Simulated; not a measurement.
# RbBr2Cl3, a composed functional: a self-consistent calculation at fixed positions

Program: an electronic-structure code (development build), plane waves with its own PAW datasets. The cell is a crystal's, with a point defect. It was generated, and needn't be a real material.

## Input

Lengths are in Å, energies in eV and positions fractional. Keys for the starting density, mixing and convergence are left out.

```yaml
crystal:
  lattice:
    - [5.440897, 0.052961, 0.103481]
    - [0.052961, 5.464336, 0.210516]
    - [0.103481, 0.210516, 5.600807]
  atoms:
    - { symbol: Rb, position: [0.980508, 0.009339, 0.994219] }
    - { symbol: Br, position: [0.500125, 0.492482, 0.492323] }
    - { symbol: Cl, position: [0.959784, 0.504655, 0.520516] }
    - { symbol: Cl, position: [0.500233, 0.976641, 0.524348] }
    - { symbol: Cl, position: [0.50726, 0.509382, 0.028588] }
    - { symbol: Br, position: [0.471497, 0.201533, 0.262942] }
kpoints:
  mp_grid: { grid: [4, 4, 3], shift: [0.5, 0.0, 0.5] }
magnetization:
  spin_polarized: false
scf:
  occupations: { method: fermi_dirac, width: 0.1186 }
  lower_state_search: "off"
hamiltonian:
  pseudopotentials: { kind: paw }
  xc:
    exchange: { pbe: { weight: 1.0, kappa: 0.796, mu: 0.1266 } }
    correlation: pbesol
basis:
  ecutwfc: 420
```

## Result

- Free energy: -11876.2872 eV per cell, -1979.3812 eV per atom (its zero depends on the PAW datasets)
- Energy extrapolated to zero smearing: -11876.2211 eV per cell
- Valence electrons: 44
- k-points at the start of the run: 24
- Spin: not polarised

Electrons near each atom are the smooth valence density's integral over a sphere (radii in Å: Rb 1.40, Br 1.40, Cl 1.28). The spheres may overlap, only waves up to 11 Å⁻¹ are summed, and the values aren't ionic charges.

| Atom | Electrons |
|---|---|
| Rb 1 | 7.43 |
| Br 2 | 6.44 |
| Cl 3 | 6.15 |
| Cl 4 | 6.71 |
| Cl 5 | 6.47 |
| Br 6 | 7.43 |

Long-wave Fourier components of the smooth valence density, as its integral over the cell times exp(-iG·r), in electrons:

| h k l | d, Å | Re | Im |
|---|---|---|---|
| 0 0 1 | 5.586 | -4.73 | -4.62 |
| 0 1 0 | 5.452 | -3.02 | -4.26 |
| 1 0 0 | 5.437 | -9.48 | 1.59 |
| 0 1 1 | 4.058 | 1.25 | -0.30 |
| 1 0 1 | 3.969 | 4.43 | 4.86 |
| 1 1 0 | 3.884 | 3.14 | 1.89 |
| 1 0 -1 | 3.827 | 5.87 | -5.11 |
| 1 -1 0 | 3.817 | 4.34 | -3.62 |
| 0 1 -1 | 3.762 | 8.32 | -0.45 |
| 1 1 1 | 3.315 | 16.0 | 0.66 |
| 1 -1 -1 | 3.192 | 15.3 | 3.02 |
| 1 -1 1 | 3.112 | 9.28 | 0.39 |
| 1 1 -1 | 3.076 | 9.53 | 1.08 |
| 0 0 2 | 2.793 | 12.7 | -2.00 |

This state isn't known to be the ground state.
